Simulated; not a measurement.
# ClS2Cr, r2SCAN: a self-consistent calculation at fixed positions

Program: an electronic-structure code (development build), plane waves with its own PAW datasets. The cell is a known structure type with other elements put in, then strained and with its atoms displaced. It was generated, and needn't be a real material.

## Input

Lengths are in Å, energies in eV and positions fractional. Keys for the starting density, mixing and convergence are left out.

```yaml
crystal:
  lattice:
    - [3.554447, -0.001415, 0.015031]
    - [-1.778449, 3.076486, -0.012433]
    - [-1.74659, 1.014237, 7.333898]
  atoms:
    - { symbol: Cl, position: [0.155524, 0.808389, 0.503813] }
    - { symbol: S, position: [0.408539, 0.626619, 0.182437] }
    - { symbol: Cr, position: [0.000137, 0.968044, 0.01308] }
    - { symbol: S, position: [0.607, 0.351793, 0.839854] }
kpoints:
  mp_grid: { grid: [6, 6, 3], shift: [0.0, 0.0, 0.0] }
magnetization:
  spin_polarized: true
scf:
  occupations: { method: gaussian, width: 0.0274 }
hamiltonian:
  pseudopotentials: { kind: paw }
  xc: r2scan
basis:
  ecutwfc: 500
```

## Result

- Free energy: -6279.1706 eV per cell, -1569.7927 eV per atom (its zero depends on the PAW datasets)
- Energy extrapolated to zero smearing: -6279.1701 eV per cell
- Valence electrons: 33
- k-points at the start of the run: 56
- Spin: collinear
- Total spin moment of the cell: about 1.5 μB

Electrons near each atom are the smooth valence density's integral over a sphere (radii in Å: Cl 1.28, S 1.32, Cr 1.40). The spheres may overlap, only waves up to 11 Å⁻¹ are summed, and the values aren't ionic charges. The spin moments are the program's own, from other spheres that don't overlap.

| Atom | Electrons | Spin moment, μB |
|---|---|---|
| Cl 1 | 5.97 | -0.51 |
| S 2 | 5.26 | -0.31 |
| Cr 3 | 13.41 | 2.54 |
| S 4 | 5.23 | -0.31 |

Long-wave Fourier components of the smooth valence density, as its integral over the cell times exp(-iG·r), in electrons:

| h k l | d, Å | Re | Im |
|---|---|---|---|
| 0 0 1 | 7.343 | 11.4 | -1.24 |
| 0 0 2 | 3.671 | 11.1 | -1.41 |
| 1 0 0 | 3.049 | 7.13 | -2.71 |
| 0 1 0 | 3.047 | 7.09 | 4.93 |
| 1 -1 -1 | 3.045 | 6.91 | 2.00 |
| 1 -1 0 | 2.972 | 7.48 | -4.67 |
| 0 1 1 | 2.960 | 9.64 | -2.00 |
| 1 0 -1 | 2.959 | 7.82 | 3.51 |
| 1 0 1 | 2.692 | 3.29 | 2.17 |
| 0 1 -1 | 2.689 | 3.27 | -0.83 |
| 1 -1 -2 | 2.677 | 3.40 | -2.84 |
| 1 -1 1 | 2.534 | 12.6 | -0.85 |
| 0 1 2 | 2.518 | 12.8 | 2.37 |
| 1 0 -2 | 2.516 | 12.8 | -0.40 |

This state isn't known to be the ground state.
